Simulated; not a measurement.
# BiRb2NaF5, PBE: a self-consistent calculation at fixed positions

Program: an electronic-structure code (development build), plane waves with its own PAW datasets. The cell is a crystal's, with a point defect. It was generated, and needn't be a real material.

## Input

Lengths are in Å, energies in eV and positions fractional. Keys for the starting density, mixing and convergence are left out.

```yaml
crystal:
  lattice:
    - [0.001546, 4.370292, 4.485251]
    - [4.458949, -0.02728, 4.514077]
    - [4.444197, 4.384366, -0.012528]
  atoms:
    - { symbol: Bi, position: [0.984115, 0.048789, 0.987032] }
    - { symbol: Rb, position: [0.227572, 0.243224, 0.244809] }
    - { symbol: Rb, position: [0.749501, 0.771663, 0.735115] }
    - { symbol: Na, position: [0.52496, 0.455088, 0.513986] }
    - { symbol: F, position: [0.774675, 0.260796, 0.209802] }
    - { symbol: F, position: [0.257546, 0.762607, 0.232421] }
    - { symbol: F, position: [0.204975, 0.789214, 0.773919] }
    - { symbol: F, position: [0.242471, 0.215784, 0.791372] }
    - { symbol: F, position: [0.759549, 0.797027, 0.228098] }
kpoints:
  mp_grid: { grid: [4, 4, 4], shift: [0.5, 0.0, 0.0] }
magnetization:
  spin_polarized: false
scf:
  occupations: { method: cold, width: 0.1427 }
  lower_state_search: "off"
hamiltonian:
  pseudopotentials: { kind: paw }
  xc: pbe
basis:
  ecutwfc: 420
```

## Result

- Free energy: -24464.1644 eV per cell, -2718.2405 eV per atom (its zero depends on the PAW datasets)
- Energy extrapolated to zero smearing: -24464.1619 eV per cell
- Valence electrons: 77
- k-points at the start of the run: 32
- Spin: not polarised

Electrons near each atom are the smooth valence density's integral over a sphere (radii in Å: Bi 1.40, Rb 1.40, Na 1.40, F 0.96). The spheres may overlap, only waves up to 11 Å⁻¹ are summed, and the values aren't ionic charges.

| Atom | Electrons |
|---|---|
| Bi 1 | 13.29 |
| Rb 2 | 7.46 |
| Rb 3 | 7.46 |
| Na 4 | 8.29 |
| F 5 | 6.81 |
| F 6 | 6.68 |
| F 7 | 6.72 |
| F 8 | 6.80 |
| F 9 | 6.71 |

Long-wave Fourier components of the smooth valence density, as its integral over the cell times exp(-iG·r), in electrons:

| h k l | d, Å | Re | Im |
|---|---|---|---|
| 0 1 0 | 5.164 | 9.62 | 0.61 |
| 0 0 1 | 5.141 | 9.20 | -4.88 |
| 1 1 1 | 5.122 | 4.20 | -8.39 |
| 1 0 0 | 5.120 | 7.84 | -3.85 |
| 1 1 0 | 4.506 | 13.0 | -3.00 |
| 0 1 1 | 4.451 | 12.8 | -0.92 |
| 1 0 1 | 4.391 | 24.5 | -1.23 |
| 1 2 1 | 3.172 | 6.97 | 2.27 |
| 1 0 -1 | 3.161 | 8.27 | -1.88 |
| 0 1 -1 | 3.159 | 17.9 | -3.17 |
| 1 -1 0 | 3.130 | 17.2 | -0.68 |
| 2 1 1 | 3.130 | 17.8 | 2.39 |
| 1 1 2 | 3.121 | 18.0 | -1.79 |
| 1 2 0 | 2.718 | -6.38 | -0.37 |

This state isn't known to be the ground state.
